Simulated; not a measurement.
# Zr2S2, PBE0: a self-consistent calculation at fixed positions

Program: an electronic-structure code (development build), plane waves with its own PAW datasets. The cell is strained, with displaced atoms. It was generated, and needn't be a real material.

## Input

Lengths are in Å, energies in eV and positions fractional. Keys for the starting density, mixing and convergence are left out.

```yaml
crystal:
  lattice:
    - [-2.53039, -0.039912, 2.51298]
    - [2.653989, 0.085419, 2.636579]
    - [0.125331, 5.250105, 0.045506]
  atoms:
    - { symbol: Zr, position: [0.011486, 0.007085, 0.030037] }
    - { symbol: Zr, position: [0.516301, 0.470947, 0.473515] }
    - { symbol: S, position: [0.097481, 0.032403, 0.474981] }
    - { symbol: S, position: [0.51713, 0.55655, 0.013052] }
kpoints:
  mp_grid: { grid: [3, 3, 2], shift: [0, 0, 0] }
magnetization:
  spin_polarized: false
scf:
  occupations: { method: fermi_dirac, width: 0.0113 }
hamiltonian:
  pseudopotentials: { kind: paw }
  xc: pbe0
basis:
  ecutwfc: 420
```

## Result

The hybrid ran on the mesh above. Its free energy and density were then corrected to a 5×5×4 mesh, by adding the change that a PBE run showed between the two meshes.

- Free energy: -10181.6203 eV per cell, -2545.4051 eV per atom (its zero depends on the PAW datasets)
- Valence electrons: 36
- k-points at the start of the run: 10
- Spin: not polarised

Electrons near each atom are the smooth valence density's integral over a sphere (radii in Å: Zr 1.40, S 1.32). The spheres may overlap, only waves up to 11 Å⁻¹ are summed, and the values aren't ionic charges.

| Atom | Electrons |
|---|---|
| Zr 1 | 10.27 |
| Zr 2 | 10.37 |
| S 3 | 5.90 |
| S 4 | 5.76 |

Long-wave Fourier components of the smooth valence density, as its integral over the cell times exp(-iG·r), in electrons:

| h k l | d, Å | Re | Im |
|---|---|---|---|
| 0 0 1 | 5.245 | -0.03 | -4.42 |
| 0 1 0 | 3.738 | 0.29 | -1.17 |
| 1 0 0 | 3.566 | -0.60 | -1.41 |
| 0 1 1 | 3.112 | 6.44 | 2.10 |
| 0 1 -1 | 2.980 | 6.70 | 2.68 |
| 1 0 -1 | 2.979 | 6.99 | 1.09 |
| 1 0 1 | 2.919 | 6.49 | 0.55 |
| 0 0 2 | 2.623 | 13.1 | 0.12 |
| 1 -1 0 | 2.588 | 13.2 | -1.82 |
| 1 1 0 | 2.572 | 12.6 | -2.40 |
| 1 -1 -1 | 2.366 | 0.52 | 3.98 |
| 1 1 1 | 2.324 | 0.05 | -2.20 |
| 1 1 -1 | 2.295 | 0.58 | 1.36 |
| 1 -1 1 | 2.278 | -0.09 | 0.10 |

This state isn't known to be the ground state.
